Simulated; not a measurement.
# Ce3DySe3O4, a composed functional: a self-consistent calculation at fixed positions

Program: an electronic-structure code (development build), plane waves with its own PAW datasets. The cell is a crystal's, with a point defect. It was generated, and needn't be a real material.

## Input

Lengths are in Å, energies in eV and positions fractional. Keys for the starting density, mixing and convergence are left out.

```yaml
crystal:
  lattice:
    - [-8.461452, 0.029758, 0.067707]
    - [0.01415, -3.960167, -0.008281]
    - [-0.058641, 1.993348, 6.364379]
  atoms:
    - { symbol: Ce, position: [0.991166, 0.985448, 0.015752] }
    - { symbol: Ce, position: [0.512157, 0.019979, 0.032152] }
    - { symbol: Dy, position: [0.778648, 0.630345, 0.38089] }
    - { symbol: Ce, position: [0.269965, 0.686119, 0.387013] }
    - { symbol: Se, position: [0.698877, 0.341785, 0.747691] }
    - { symbol: Se, position: [0.322199, 0.37, 0.700697] }
    - { symbol: Se, position: [0.011634, 0.28337, 0.595365] }
    - { symbol: O, position: [0.742101, 0.069445, 0.14042] }
    - { symbol: O, position: [0.248756, 0.056962, 0.172252] }
    - { symbol: O, position: [0.000841, 0.62195, 0.20848] }
    - { symbol: O, position: [0.541622, 0.631819, 0.249909] }
kpoints:
  mp_grid: { grid: [2, 5, 3], shift: [0.5, 0.5, 0.0] }
magnetization:
  spin_polarized: false
scf:
  occupations: { method: fermi_dirac }
hamiltonian:
  pseudopotentials: { kind: paw }
  xc: { exchange: r2scan, correlation: pbe }
total_charge: -1
basis:
  ecutwfc: 500
```

## Result

- Free energy: -49094.4349 eV per cell, -4463.1304 eV per atom (its zero depends on the PAW datasets)
- Energy extrapolated to zero smearing: -49094.0235 eV per cell
- Valence electrons: 129
- k-points at the start of the run: 15
- Spin: not polarised

Electrons near each atom are the smooth valence density's integral over a sphere (radii in Å: Ce 1.40, Dy 1.40, Se 1.40, O 0.95). The spheres may overlap, only waves up to 11 Å⁻¹ are summed, and the values aren't ionic charges.

| Atom | Electrons |
|---|---|
| Ce 1 | 9.41 |
| Ce 2 | 9.48 |
| Dy 3 | 17.98 |
| Ce 4 | 9.36 |
| Se 5 | 15.17 |
| Se 6 | 15.23 |
| Se 7 | 15.19 |
| O 8 | 5.83 |
| O 9 | 5.74 |
| O 10 | 5.79 |
| O 11 | 5.75 |

Long-wave Fourier components of the smooth valence density, as its integral over the cell times exp(-iG·r), in electrons:

| h k l | d, Å | Re | Im |
|---|---|---|---|
| 1 0 0 | 8.460 | 5.64 | 10.5 |
| 0 0 1 | 6.360 | -10.5 | -4.75 |
| 1 0 1 | 5.123 | -3.61 | -1.99 |
| 1 0 -1 | 5.045 | -15.4 | 3.55 |
| 2 0 0 | 4.230 | -13.5 | 4.08 |
| 0 1 -1 | 3.785 | -10.3 | 10.1 |
| 0 1 0 | 3.777 | -15.6 | -12.2 |
| 2 0 1 | 3.549 | 14.0 | -6.72 |
| 2 0 -1 | 3.496 | 13.0 | -6.53 |
| 1 -1 1 | 3.470 | -13.7 | -5.33 |
| 1 -1 0 | 3.451 | 5.74 | -3.80 |
| 1 1 0 | 3.446 | -3.24 | -8.33 |
| 1 1 -1 | 3.441 | 14.5 | 2.13 |
| 0 0 2 | 3.180 | -17.5 | -13.3 |

This state isn't known to be the ground state.
